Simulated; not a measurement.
# TiPd3, a composed functional +U: a self-consistent calculation at fixed positions

Program: an electronic-structure code (development build), plane waves with its own PAW datasets. The cell is a known structure type with other elements put in, at an estimated volume. It was generated, and needn't be a real material.

## Input

Lengths are in Å, energies in eV and positions fractional. Keys for the starting density, mixing and convergence are left out.

```yaml
crystal:
  lattice:
    - [3.72709606, 0.0, 0.0]
    - [0.0, 3.72709606, 0.0]
    - [0.0, 0.0, 3.72709606]
  atoms:
    - { symbol: Ti, position: [0.0, 0.0, 0.0] }
    - { symbol: Pd, position: [0.0, 0.5, 0.5] }
    - { symbol: Pd, position: [0.5, 0.0, 0.5] }
    - { symbol: Pd, position: [0.5, 0.5, 0.0] }
kpoints:
  mp_grid: { grid: [5, 5, 5], shift: [0.0, 0.0, 0.0] }
magnetization:
  spin_polarized: false
scf:
  occupations: { method: fermi_dirac, width: 0.0899 }
  lower_state_search: "off"
hamiltonian:
  pseudopotentials: { kind: paw }
  xc: { exchange: r2scan, correlation: pbesol }
  hubbard:
    projectors: all-electron-ortho-atomic
    sites:
      - { species: Pd, l: d, u_eff: 1.3 }
      - { species: Ti, l: d, u_eff: 5.49 }
basis:
  ecutwfc: 500
```

## Result

- Free energy: -23485.2528 eV per cell, -5871.3132 eV per atom (its zero depends on the PAW datasets)
- Energy extrapolated to zero smearing: -23485.2392 eV per cell
- Valence electrons: 66
- k-points at the start of the run: 10
- Spin: not polarised

Electrons near each atom are the smooth valence density's integral over a sphere (radii in Å: Ti 1.40, Pd 1.40). The spheres may overlap, only waves up to 11 Å⁻¹ are summed, and the values aren't ionic charges.

| Atom | Electrons |
|---|---|
| Ti 1 | 11.12 |
| Pd 2 | 17.90 |
| Pd 3 | 17.90 |
| Pd 4 | 17.90 |

Eigenvalues of the Hubbard occupation matrices (for one spin):

- Ti 1 3d: 0.15 0.15 0.36 0.36 0.36
- Pd 2 4d: 0.93 0.95 0.95 0.95 0.96
- Pd 3 4d: 0.93 0.95 0.95 0.95 0.96
- Pd 4 4d: 0.93 0.95 0.95 0.95 0.96

Long-wave Fourier components of the smooth valence density, as its integral over the cell times exp(-iG·r), in electrons:

| h k l | d, Å | Re | Im |
|---|---|---|---|
| 0 0 1 | 3.727 | -5.17 | 0.00 |
| 0 1 0 | 3.727 | -5.17 | 0.00 |
| 1 0 0 | 3.727 | -5.17 | 0.00 |
| 0 1 1 | 2.635 | -4.03 | 0.00 |
| 0 1 -1 | 2.635 | -4.03 | 0.00 |
| 1 0 1 | 2.635 | -4.03 | 0.00 |
| 1 0 -1 | 2.635 | -4.03 | 0.00 |
| 1 1 0 | 2.635 | -4.03 | 0.00 |
| 1 -1 0 | 2.635 | -4.03 | 0.00 |
| 1 1 1 | 2.152 | 29.9 | 0.00 |
| 1 1 -1 | 2.152 | 29.9 | 0.00 |
| 1 -1 1 | 2.152 | 29.9 | 0.00 |
| 1 -1 -1 | 2.152 | 29.9 | 0.00 |
| 0 0 2 | 1.863 | 24.1 | 0.00 |

A later search on this cell and these settings reached a state 23 meV per atom lower, so the state above isn't the ground state.
